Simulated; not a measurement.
# ZnHf, a composed functional: a self-consistent calculation at fixed positions

Program: an electronic-structure code (development build), plane waves with its own PAW datasets. The cell is a known structure type with other elements put in, then strained and with its atoms displaced. It was generated, and needn't be a real material.

## Input

Lengths are in Å, energies in eV and positions fractional. Keys for the starting density, mixing and convergence are left out.

```yaml
crystal:
  lattice:
    - [3.354679, -0.047808, -0.083213]
    - [-0.047808, 3.312674, -0.02505]
    - [-0.083213, -0.02505, 3.416007]
  atoms:
    - { symbol: Zn, position: [0.482022, 0.482458, 0.445838] }
    - { symbol: Hf, position: [0.002002, 0.984521, 0.005452] }
kpoints:
  mp_grid: { grid: [3, 3, 3], shift: [0, 0, 0] }
magnetization:
  spin_polarized: false
scf:
  occupations: { method: cold, width: 0.1194 }
hamiltonian:
  pseudopotentials: { kind: paw }
  xc:
    exchange: hjs_pbesol
    correlation: pbesol
    exx: { coeff: 0.244, omega: 0.165 }
basis:
  ecutwfc: 420
```

## Result

The hybrid ran on the mesh above. Its free energy and density were then corrected to a 5×5×5 mesh, by adding the change that a PBEsol run showed between the two meshes.

- Free energy: -18921.2065 eV per cell, -9460.6032 eV per atom (its zero depends on the PAW datasets)
- Valence electrons: 38
- k-points at the start of the run: 14
- Spin: not polarised

Electrons near each atom are the smooth valence density's integral over a sphere (radii in Å: Zn 1.40, Hf 1.40). The spheres may overlap, only waves up to 11 Å⁻¹ are summed, and the values aren't ionic charges.

| Atom | Electrons |
|---|---|
| Zn 1 | 11.46 |
| Hf 2 | 23.85 |

Long-wave Fourier components of the smooth valence density, as its integral over the cell times exp(-iG·r), in electrons:

| h k l | d, Å | Re | Im |
|---|---|---|---|
| 0 0 1 | 3.413 | 10.2 | -3.72 |
| 1 0 0 | 3.351 | 9.60 | -1.27 |
| 0 1 0 | 3.311 | 9.42 | 0.80 |
| 1 0 -1 | 2.452 | 22.1 | -1.37 |
| 0 1 -1 | 2.396 | 21.5 | 0.22 |
| 1 -1 0 | 2.390 | 21.7 | -1.56 |
| 0 1 1 | 2.358 | 20.8 | 4.07 |
| 1 0 1 | 2.334 | 20.6 | 2.49 |
| 1 1 0 | 2.321 | 21.0 | 2.79 |
| 1 -1 -1 | 1.980 | 6.04 | 1.17 |
| 1 1 -1 | 1.961 | 5.60 | 2.13 |
| 1 -1 1 | 1.936 | 5.78 | -3.74 |
| 1 1 1 | 1.880 | 6.19 | -2.62 |
| 0 0 2 | 1.706 | 14.2 | 2.80 |

This state isn't known to be the ground state.
